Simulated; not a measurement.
# As2Rh2La2, r2SCANh: a self-consistent calculation at fixed positions

Program: an electronic-structure code (development build), plane waves with its own PAW datasets. The cell is strained, with displaced atoms. It was generated, and needn't be a real material.

## Input

Lengths are in Å, energies in eV and positions fractional. Keys for the starting density, mixing and convergence are left out.

```yaml
crystal:
  lattice:
    - [0.00082, 4.096149, -0.006636]
    - [4.1072, 0.00082, -0.006783]
    - [2.06612, 2.060332, -7.32351]
  atoms:
    - { symbol: As, position: [0.983016, 0.008967, 0.014006] }
    - { symbol: As, position: [0.753783, 0.244233, 0.509316] }
    - { symbol: Rh, position: [0.18777, 0.160474, 0.665456] }
    - { symbol: Rh, position: [0.906351, 0.445738, 0.165876] }
    - { symbol: La, position: [0.584911, 0.568143, 0.851095] }
    - { symbol: La, position: [0.331082, 0.831851, 0.338921] }
kpoints:
  mp_grid: { grid: [3, 3, 2], shift: [0, 0, 0] }
magnetization:
  spin_polarized: false
scf:
  occupations: { method: cold, width: 0.1005 }
hamiltonian:
  pseudopotentials: { kind: paw }
  xc: r2scanh
basis:
  ecutwfc: 500
```

## Result

The hybrid ran on the mesh above. Its free energy and density were then corrected to a 5×5×3 mesh, by adding the change that an r2SCAN run showed between the two meshes.

- Free energy: -35094.4730 eV per cell, -5849.0788 eV per atom (its zero depends on the PAW datasets)
- Valence electrons: 86
- k-points at the start of the run: 10
- Spin: not polarised

Electrons near each atom are the smooth valence density's integral over a sphere (radii in Å: As 1.40, Rh 1.40, La 1.40). The spheres may overlap, only waves up to 11 Å⁻¹ are summed, and the values aren't ionic charges.

| Atom | Electrons |
|---|---|
| As 1 | 14.64 |
| As 2 | 14.58 |
| Rh 3 | 16.61 |
| Rh 4 | 16.69 |
| La 5 | 8.24 |
| La 6 | 8.24 |

Long-wave Fourier components of the smooth valence density, as its integral over the cell times exp(-iG·r), in electrons:

| h k l | d, Å | Re | Im |
|---|---|---|---|
| 0 0 1 | 7.317 | 0.51 | -0.81 |
| 0 1 1 | 3.958 | 5.64 | 22.0 |
| 0 1 0 | 3.951 | 4.40 | -20.2 |
| 1 0 1 | 3.948 | 22.1 | -3.99 |
| 1 0 0 | 3.941 | 19.8 | 6.08 |
| 0 0 2 | 3.658 | 6.40 | -15.1 |
| 0 1 2 | 3.147 | -4.80 | -6.34 |
| 1 0 2 | 3.142 | 4.83 | -4.70 |
| 0 1 -1 | 3.137 | -9.06 | 3.31 |
| 1 0 -1 | 3.132 | 2.62 | 8.87 |
| 1 1 1 | 2.901 | 0.02 | 0.31 |
| 1 -1 0 | 2.900 | 0.01 | -2.58 |
| 1 1 2 | 2.701 | 14.2 | 20.9 |
| 1 -1 -1 | 2.696 | 12.7 | -20.1 |

This state isn't known to be the ground state.
